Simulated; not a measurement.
# CoN2C2S2, r2SCAN +U: a self-consistent calculation at fixed positions

Program: an electronic-structure code (development build), plane waves with its own PAW datasets. The cell is strained, with displaced atoms. It was generated, and needn't be a real material.

## Input

Lengths are in Å, energies in eV and positions fractional. Keys for the starting density, mixing and convergence are left out.

```yaml
crystal:
  lattice:
    - [0.017579, 3.625319, -0.061626]
    - [5.26513, -1.787511, 0.066662]
    - [1.687428, 0.106091, -5.819649]
  atoms:
    - { symbol: Co, position: [0.989643, 0.002239, 0.999587] }
    - { symbol: "N", position: [0.871956, 0.724323, 0.83179] }
    - { symbol: "N", position: [0.135725, 0.265797, 0.165405] }
    - { symbol: C, position: [0.763313, 0.52923, 0.775938] }
    - { symbol: C, position: [0.242293, 0.475708, 0.215901] }
    - { symbol: S, position: [0.629718, 0.246803, 0.7393] }
    - { symbol: S, position: [0.370548, 0.760851, 0.257203] }
kpoints:
  mp_grid: { grid: [5, 4, 3], shift: [0.0, 0.5, 0.0] }
magnetization:
  spin_polarized: true
scf:
  occupations: { method: gaussian, width: 0.039 }
hamiltonian:
  pseudopotentials: { kind: paw }
  xc: r2scan
  hubbard: { projectors: atomic, sites: [{ species: Co, l: d, u_eff: 5.89 }] }
basis:
  ecutwfc: 500
```

## Result

- Free energy: -8213.2700 eV per cell, -1173.3243 eV per atom (its zero depends on the PAW datasets)
- Energy extrapolated to zero smearing: -8213.2700 eV per cell
- Valence electrons: 47
- k-points at the start of the run: 30
- Spin: collinear
- Total spin moment of the cell: about 3.0 μB

Electrons near each atom are the smooth valence density's integral over a sphere (radii in Å: Co 1.39, N 1.02, C 1.06, S 1.32). The spheres may overlap, only waves up to 11 Å⁻¹ are summed, and the values aren't ionic charges. The spin moments are the program's own, from other spheres that don't overlap.

| Atom | Electrons | Spin moment, μB |
|---|---|---|
| Co 1 | 16.49 | 2.51 |
| N 2 | 5.39 | 0.03 |
| N 3 | 5.28 | 0.03 |
| C 4 | 4.98 | 0.00 |
| C 5 | 4.70 | 0.00 |
| S 6 | 5.90 | 0.02 |
| S 7 | 5.84 | 0.02 |

Eigenvalues of the Hubbard occupation matrices (spin up; spin down):

- Co 1 3d: 0.99 0.99 1.00 1.00 1.00; 0.04 0.15 0.26 0.99 0.99

Long-wave Fourier components of the smooth valence density, as its integral over the cell times exp(-iG·r), in electrons:

| h k l | d, Å | Re | Im |
|---|---|---|---|
| 0 0 1 | 5.829 | 20.5 | 0.12 |
| 0 1 0 | 5.075 | 7.86 | -0.17 |
| 0 1 1 | 4.478 | 12.7 | -0.60 |
| 1 -1 0 | 3.413 | 13.7 | 0.64 |
| 1 0 0 | 3.413 | 14.2 | 0.77 |
| 0 1 -1 | 3.397 | 12.6 | 0.16 |
| 1 0 1 | 3.117 | 2.28 | 0.83 |
| 1 -1 -1 | 3.025 | 2.60 | 1.18 |
| 0 0 2 | 2.914 | 0.22 | -0.29 |
| 0 1 2 | 2.889 | 9.93 | -0.26 |
| 1 -1 1 | 2.872 | 26.0 | 0.90 |
| 1 0 -1 | 2.798 | 25.6 | 0.34 |
| 0 2 1 | 2.600 | 12.4 | -0.43 |
| 0 2 0 | 2.538 | 5.13 | -0.60 |

This state isn't known to be the ground state.
